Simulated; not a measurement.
# Lu4I5, PBE: a self-consistent calculation at fixed positions

Program: an electronic-structure code (development build), plane waves with its own PAW datasets. The cell is a known structure type with other elements put in, at an estimated volume. It was generated, and needn't be a real material.

## Input

Lengths are in Å, energies in eV and positions fractional. Keys for the starting density, mixing and convergence are left out.

```yaml
crystal:
  lattice:
    - [0.0, 4.056176, 0.0]
    - [9.355471, -2.028088, 0.0]
    - [1.936892, 0.0, -8.343063]
  atoms:
    - { symbol: Lu, position: [0.6388, 0.2776, 0.9288] }
    - { symbol: Lu, position: [0.3612, 0.7224, 0.0712] }
    - { symbol: Lu, position: [0.0001, 0.0002, 0.1979] }
    - { symbol: Lu, position: [0.9999, 0.9998, 0.8021] }
    - { symbol: I, position: [0.5, 0.0, 0.5] }
    - { symbol: I, position: [0.1722, 0.3444, 0.1755] }
    - { symbol: I, position: [0.8278, 0.6556, 0.8245] }
    - { symbol: I, position: [0.1678, 0.3356, 0.6553] }
    - { symbol: I, position: [0.8322, 0.6644, 0.3447] }
kpoints:
  mp_grid: { grid: [5, 2, 2], shift: [0.5, 0.0, 0.5] }
magnetization:
  spin_polarized: false
scf:
  occupations: { method: fermi_dirac }
  lower_state_search: "off"
hamiltonian:
  pseudopotentials: { kind: paw }
  xc: pbe
basis:
  ecutwfc: 420
```

## Result

- Free energy: -96501.5958 eV per cell, -10722.3995 eV per atom (its zero depends on the PAW datasets)
- Energy extrapolated to zero smearing: -96501.4638 eV per cell
- Valence electrons: 185
- k-points at the start of the run: 10
- Spin: not polarised

Electrons near each atom are the smooth valence density's integral over a sphere (radii in Å: Lu 1.40, I 1.40). The spheres may overlap, only waves up to 11 Å⁻¹ are summed, and the values aren't ionic charges.

| Atom | Electrons |
|---|---|
| Lu 1 | 22.77 |
| Lu 2 | 22.77 |
| Lu 3 | 22.74 |
| Lu 4 | 22.74 |
| I 5 | 15.12 |
| I 6 | 15.14 |
| I 7 | 15.14 |
| I 8 | 15.14 |
| I 9 | 15.14 |

Long-wave Fourier components of the smooth valence density, as its integral over the cell times exp(-iG·r), in electrons:

| h k l | d, Å | Re | Im |
|---|---|---|---|
| 0 1 0 | 9.113 | 21.2 | 0.00 |
| 0 0 1 | 8.343 | 38.3 | 0.00 |
| 0 1 1 | 6.991 | 12.3 | 0.00 |
| 0 1 -1 | 5.559 | -23.5 | 0.00 |
| 0 2 0 | 4.557 | -6.79 | 0.00 |
| 0 2 1 | 4.444 | -35.4 | 0.00 |
| 0 0 2 | 4.171 | -18.0 | 0.00 |
| 0 1 2 | 4.166 | -16.1 | 0.00 |
| 1 0 0 | 3.959 | 25.4 | 0.00 |
| 1 -1 0 | 3.959 | 25.4 | 0.00 |
| 0 2 -1 | 3.666 | -26.0 | 0.00 |
| 1 0 1 | 3.647 | -13.5 | 0.00 |
| 1 -1 -1 | 3.647 | -13.5 | 0.00 |
| 1 0 -1 | 3.511 | 14.3 | 0.00 |

This state isn't known to be the ground state.
